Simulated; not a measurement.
# Pb2LaAl2, a composed functional: a self-consistent calculation at fixed positions

Program: an electronic-structure code (development build), plane waves with its own PAW datasets. The cell is a known structure type with other elements put in, at an estimated volume. It was generated, and needn't be a real material.

## Input

Lengths are in Å, energies in eV and positions fractional. Keys for the starting density, mixing and convergence are left out.

```yaml
crystal:
  lattice:
    - [0.0, 4.438978, 0.0]
    - [4.438978, 0.0, 0.0]
    - [2.219489, 2.219489, -5.568628]
  atoms:
    - { symbol: Pb, position: [0.378, 0.378, 0.244] }
    - { symbol: Pb, position: [0.622, 0.622, 0.756] }
    - { symbol: La, position: [0.0, 0.0, 0.0] }
    - { symbol: Al, position: [0.75, 0.25, 0.5] }
    - { symbol: Al, position: [0.25, 0.75, 0.5] }
kpoints:
  mp_grid: { grid: [3, 3, 2], shift: [0, 0, 0] }
magnetization:
  spin_polarized: false
scf:
  occupations: { method: fermi_dirac, width: 0.0364 }
hamiltonian:
  pseudopotentials: { kind: paw }
  xc:
    exchange: pbe
    correlation: pbe
    exx: { coeff: 0.357, omega: 0.127 }
basis:
  ecutwfc: 420
```

## Result

The hybrid ran on the mesh above. Its free energy and density were then corrected to a 5×5×3 mesh, by adding the change that a PBE run showed between the two meshes.

- Free energy: -31155.0308 eV per cell, -6231.0062 eV per atom (its zero depends on the PAW datasets)
- Valence electrons: 45
- k-points at the start of the run: 8
- Spin: not polarised

Electrons near each atom are the smooth valence density's integral over a sphere (radii in Å: Pb 1.40, La 1.40, Al 1.40). The spheres may overlap, only waves up to 11 Å⁻¹ are summed, and the values aren't ionic charges.

| Atom | Electrons |
|---|---|
| Pb 1 | 12.50 |
| Pb 2 | 12.50 |
| La 3 | 8.18 |
| Al 4 | 2.25 |
| Al 5 | 2.25 |

Long-wave Fourier components of the smooth valence density, as its integral over the cell times exp(-iG·r), in electrons:

| h k l | d, Å | Re | Im |
|---|---|---|---|
| 0 0 1 | 5.569 | 4.92 | 0.00 |
| 0 1 0 | 4.123 | -8.05 | 0.00 |
| 0 1 1 | 4.123 | -8.05 | 0.00 |
| 1 0 0 | 4.123 | -8.05 | 0.00 |
| 1 0 1 | 4.123 | -8.05 | 0.00 |
| 1 1 1 | 3.139 | 18.8 | 0.00 |
| 1 -1 0 | 3.139 | 18.8 | 0.00 |
| 0 1 2 | 2.848 | 13.0 | 0.00 |
| 0 1 -1 | 2.848 | 13.0 | 0.00 |
| 1 0 2 | 2.848 | 13.0 | 0.00 |
| 1 0 -1 | 2.848 | 13.0 | 0.00 |
| 0 0 2 | 2.784 | -9.93 | 0.00 |
| 1 1 0 | 2.734 | 4.28 | 0.00 |
| 1 1 2 | 2.734 | 4.30 | 0.00 |

This state isn't known to be the ground state.
